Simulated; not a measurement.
# Se6B2Sr2, r2SCANh: a self-consistent calculation at fixed positions

Program: an electronic-structure code (development build), plane waves with its own PAW datasets. The cell is a known structure type with other elements put in, then strained and with its atoms displaced. It was generated, and needn't be a real material.

## Input

Lengths are in Å, energies in eV and positions fractional. Keys for the starting density, mixing and convergence are left out.

```yaml
crystal:
  lattice:
    - [-2.880624, -9.0e-06, 6.506727]
    - [6.240457, 3.0e-05, -7.0e-06]
    - [1.679946, 6.127544, 3.253365]
  atoms:
    - { symbol: Se, position: [0.081081, 0.099844, 0.882595] }
    - { symbol: Se, position: [0.966432, 0.485497, 0.118142] }
    - { symbol: B, position: [0.717463, 0.806054, 0.057405] }
    - { symbol: B, position: [0.778585, 0.38443, 0.950385] }
    - { symbol: Se, position: [0.520741, 0.954758, 0.091702] }
    - { symbol: Se, position: [0.615416, 0.559225, 0.901454] }
    - { symbol: Se, position: [0.691746, 0.570404, 0.345986] }
    - { symbol: Se, position: [0.01637, 0.378933, 0.66131] }
    - { symbol: Sr, position: [0.102377, 0.061578, 0.389861] }
    - { symbol: Sr, position: [0.467362, 0.932384, 0.651153] }
kpoints:
  mp_grid: { grid: [2, 2, 2], shift: [0, 0, 0] }
magnetization:
  spin_polarized: false
scf:
  occupations: { method: fermi_dirac }
hamiltonian:
  pseudopotentials: { kind: paw }
  xc: r2scanh
basis:
  ecutwfc: 500
```

## Result

The hybrid ran on the mesh above. Its free energy and density were then corrected to a 3×4×3 mesh, by adding the change that an r2SCAN run showed between the two meshes.

- Free energy: -40295.7523 eV per cell, -4029.5752 eV per atom (its zero depends on the PAW datasets)
- Valence electrons: 122
- k-points at the start of the run: 8
- Spin: not polarised

Electrons near each atom are the smooth valence density's integral over a sphere (radii in Å: Se 1.40, B 1.15, Sr 1.40). The spheres may overlap, only waves up to 11 Å⁻¹ are summed, and the values aren't ionic charges.

| Atom | Electrons |
|---|---|
| Se 1 | 15.11 |
| Se 2 | 15.16 |
| B 3 | 2.87 |
| B 4 | 2.80 |
| Se 5 | 15.26 |
| Se 6 | 15.31 |
| Se 7 | 15.12 |
| Se 8 | 15.10 |
| Sr 9 | 7.91 |
| Sr 10 | 7.91 |

Long-wave Fourier components of the smooth valence density, as its integral over the cell times exp(-iG·r), in electrons:

| h k l | d, Å | Re | Im |
|---|---|---|---|
| 0 0 1 | 6.128 | 23.4 | 2.03 |
| 1 0 1 | 5.747 | 6.91 | 15.3 |
| 1 0 0 | 5.747 | 9.21 | 17.7 |
| 1 -1 0 | 5.545 | 1.42 | 1.36 |
| 0 1 1 | 5.173 | 15.4 | 7.23 |
| 0 1 0 | 5.173 | -12.6 | -3.13 |
| 1 -1 -1 | 4.111 | 11.5 | -5.41 |
| 1 -1 1 | 4.111 | -15.5 | 7.00 |
| 1 1 1 | 3.624 | 1.58 | 3.09 |
| 1 0 2 | 3.460 | -13.9 | -2.52 |
| 1 0 -1 | 3.460 | -15.9 | -1.69 |
| 2 -1 0 | 3.366 | 10.1 | 12.1 |
| 2 -1 1 | 3.366 | -10.9 | -11.6 |
| 0 1 2 | 3.322 | 5.08 | 0.36 |

This state isn't known to be the ground state.
